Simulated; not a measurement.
# Pa, PBEsol: a self-consistent calculation at fixed positions

Program: an electronic-structure code (development build), plane waves with its own PAW datasets. The cell is a known structure type with other elements put in, then strained and with its atoms displaced. It was generated, and needn't be a real material.

## Input

Lengths are in Å, energies in eV and positions fractional. Keys for the starting density, mixing and convergence are left out.

```yaml
crystal:
  lattice:
    - [0.043485, 2.399165, 2.379532]
    - [2.402401, 0.022167, 2.400851]
    - [2.408059, 2.426141, 0.016509]
  atoms:
    - { symbol: Pa, position: [0.891726, 0.084326, 0.006569] }
kpoints:
  mp_grid: { grid: [7, 6, 6], shift: [0.5, 0.5, 0.5] }
magnetization:
  spin_polarized: false
scf:
  occupations: { method: cold, width: 0.068 }
  lower_state_search: "off"
hamiltonian:
  pseudopotentials: { kind: paw }
  xc: pbesol
basis:
  ecutwfc: 420
```

## Result

- Free energy: -13466.7770 eV per cell, -13466.7770 eV per atom (its zero depends on the PAW datasets)
- Energy extrapolated to zero smearing: -13466.7769 eV per cell
- Valence electrons: 13
- k-points at the start of the run: 126
- Spin: not polarised

Electrons near each atom are the smooth valence density's integral over a sphere (radii in Å: Pa 1.40). The spheres may overlap, only waves up to 11 Å⁻¹ are summed, and the values aren't ionic charges.

| Atom | Electrons |
|---|---|
| Pa 1 | 9.85 |

Long-wave Fourier components of the smooth valence density, as its integral over the cell times exp(-iG·r), in electrons:

| h k l | d, Å | Re | Im |
|---|---|---|---|
| 1 1 1 | 2.790 | 3.98 | 0.44 |
| 0 0 1 | 2.764 | 3.94 | -0.16 |
| 0 1 0 | 2.756 | 3.38 | -1.98 |
| 1 0 0 | 2.723 | 2.96 | 2.40 |
| 1 0 1 | 2.401 | 2.26 | 1.68 |
| 0 1 1 | 2.383 | 2.32 | -1.49 |
| 1 1 0 | 2.382 | 2.73 | 0.41 |
| 1 1 2 | 1.709 | 0.84 | 0.06 |
| 1 2 1 | 1.698 | 0.74 | -0.33 |
| 0 1 -1 | 1.693 | 0.69 | -0.36 |
| 2 1 1 | 1.689 | 0.54 | 0.55 |
| 1 -1 0 | 1.674 | 0.26 | 0.69 |
| 1 0 -1 | 1.671 | 0.55 | 0.48 |
| 2 1 2 | 1.455 | 0.09 | 0.08 |

This state isn't known to be the ground state.
